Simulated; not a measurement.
# LuCu5, a composed functional: a self-consistent calculation at fixed positions

Program: an electronic-structure code (development build), plane waves with its own PAW datasets. The cell matches entry 1524585 of the Crystallography Open Database, at 0.986 times its volume per atom.

## Input

Lengths are in Å, energies in eV and positions fractional. Keys for the starting density, mixing and convergence are left out.

```yaml
crystal:
  lattice:
    - [0.0, 3.46893865, 3.46893865]
    - [3.46893865, 0.0, 3.46893865]
    - [3.46893865, 3.46893865, 0.0]
  atoms:
    - { symbol: Lu, position: [0.0, 0.0, 0.0] }
    - { symbol: Cu, position: [0.625, 0.625, 0.625] }
    - { symbol: Cu, position: [0.125, 0.625, 0.625] }
    - { symbol: Cu, position: [0.625, 0.625, 0.125] }
    - { symbol: Cu, position: [0.625, 0.125, 0.625] }
    - { symbol: Cu, position: [0.25, 0.25, 0.25] }
kpoints:
  mp_grid: { grid: [5, 5, 5], shift: [0.0, 0.0, 0.0] }
magnetization:
  spin_polarized: false
scf:
  occupations: { method: fermi_dirac, width: 0.0109 }
  lower_state_search: "off"
hamiltonian:
  pseudopotentials: { kind: paw }
  xc:
    exchange: { pbe: { weight: 1.0, kappa: 0.671, mu: 0.2543 } }
    correlation: pbe
basis:
  ecutwfc: 420
```

## Result

- Free energy: -47958.6791 eV per cell, -7993.1132 eV per atom (its zero depends on the PAW datasets)
- Energy extrapolated to zero smearing: -47958.6775 eV per cell
- Valence electrons: 120
- k-points at the start of the run: 10
- Spin: not polarised

Electrons near each atom are the smooth valence density's integral over a sphere (radii in Å: Lu 1.40, Cu 1.40). The spheres may overlap, only waves up to 11 Å⁻¹ are summed, and the values aren't ionic charges.

| Atom | Electrons |
|---|---|
| Lu 1 | 22.82 |
| Cu 2 | 18.91 |
| Cu 3 | 18.91 |
| Cu 4 | 18.91 |
| Cu 5 | 18.91 |
| Cu 6 | 18.26 |

Long-wave Fourier components of the smooth valence density, as its integral over the cell times exp(-iG·r), in electrons:

| h k l | d, Å | Re | Im |
|---|---|---|---|
| 1 1 1 | 4.006 | -3.14 | -6.72 |
| 0 1 0 | 4.006 | -3.14 | 6.72 |
| 1 0 0 | 4.006 | -3.14 | 6.72 |
| 0 0 1 | 4.006 | -3.14 | 6.72 |
| 0 1 1 | 3.469 | 3.07 | 0.00 |
| 1 0 1 | 3.469 | 3.07 | 0.00 |
| 1 1 0 | 3.469 | 3.07 | 0.00 |
| 1 1 2 | 2.453 | 28.1 | 0.00 |
| 1 2 1 | 2.453 | 28.1 | 0.00 |
| 1 -1 0 | 2.453 | 28.1 | 0.00 |
| 2 1 1 | 2.453 | 28.1 | 0.00 |
| 0 1 -1 | 2.453 | 28.1 | 0.00 |
| 1 0 -1 | 2.453 | 28.1 | 0.00 |
| 1 2 2 | 2.092 | 29.7 | -28.3 |

This state isn't known to be the ground state.
